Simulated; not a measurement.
# Si4Cm4, PBE: a self-consistent calculation at fixed positions

Program: an electronic-structure code (development build), plane waves with its own PAW datasets. The cell matches entry 1536275 of the Crystallography Open Database, at 1.005 times its volume per atom.

## Input

Lengths are in Å, energies in eV and positions fractional. Keys for the starting density, mixing and convergence are left out.

```yaml
crystal:
  lattice:
    - [5.96401771, 0.0, 0.0]
    - [0.0, 8.28391442, 0.0]
    - [0.0, 0.0, 3.92058537]
  atoms:
    - { symbol: Si, position: [0.611, 0.25, 0.028] }
    - { symbol: Si, position: [0.889, 0.75, 0.528] }
    - { symbol: Si, position: [0.111, 0.25, 0.472] }
    - { symbol: Si, position: [0.389, 0.75, 0.972] }
    - { symbol: Cm, position: [0.125, 0.25, 0.18], spin: 7.0 }
    - { symbol: Cm, position: [0.375, 0.75, 0.68], spin: 7.0 }
    - { symbol: Cm, position: [0.625, 0.25, 0.32], spin: 7.0 }
    - { symbol: Cm, position: [0.875, 0.75, 0.82], spin: 7.0 }
kpoints:
  mp_grid: { grid: [3, 2, 5], shift: [0.5, 0.0, 0.5] }
magnetization:
  spin_polarized: true
scf:
  occupations: { method: fermi_dirac, width: 0.0193 }
hamiltonian:
  pseudopotentials: { kind: paw }
  xc: pbe
basis:
  ecutwfc: 420
```

## Result

- Free energy: -66994.0165 eV per cell, -8374.2521 eV per atom (its zero depends on the PAW datasets)
- Energy extrapolated to zero smearing: -66994.0068 eV per cell
- Valence electrons: 88
- k-points at the start of the run: 12
- Spin: collinear
- Total spin moment of the cell: about 9.7 μB

Electrons near each atom are the smooth valence density's integral over a sphere (radii in Å: Si 1.40, Cm 1.40). The spheres may overlap, only waves up to 11 Å⁻¹ are summed, and the values aren't ionic charges. The spin moments are the program's own, from other spheres that don't overlap.

| Atom | Electrons | Spin moment, μB |
|---|---|---|
| Si 1 | 13.06 | 0.03 |
| Si 2 | 13.06 | 0.03 |
| Si 3 | 13.06 | 0.03 |
| Si 4 | 13.06 | 0.03 |
| Cm 5 | 17.59 | 1.06 |
| Cm 6 | 17.59 | 1.06 |
| Cm 7 | 17.59 | 1.06 |
| Cm 8 | 17.59 | 1.06 |

Long-wave Fourier components of the smooth valence density, as its integral over the cell times exp(-iG·r), in electrons:

| h k l | d, Å | Re | Im |
|---|---|---|---|
| 0 2 0 | 4.142 | -60.8 | 0.00 |
| 0 1 1 | 3.544 | -43.8 | 0.00 |
| 0 1 -1 | 3.544 | 43.8 | 0.00 |
| 1 0 1 | 3.276 | 7.04 | 0.00 |
| 1 0 -1 | 3.276 | 7.04 | 0.00 |
| 1 1 1 | 3.046 | -7.74 | 0.00 |
| 1 1 -1 | 3.046 | -7.74 | 0.00 |
| 1 -1 1 | 3.046 | 7.74 | 0.00 |
| 1 -1 -1 | 3.046 | 7.74 | 0.00 |
| 2 0 0 | 2.982 | 0.97 | 0.00 |
| 2 1 0 | 2.806 | -41.7 | 0.00 |
| 2 -1 0 | 2.806 | 41.7 | 0.00 |
| 1 2 1 | 2.570 | -7.03 | 0.00 |
| 1 2 -1 | 2.570 | -7.03 | 0.00 |

This state isn't known to be the ground state. An open f shell has many self-consistent states, and a run often ends in a higher one.
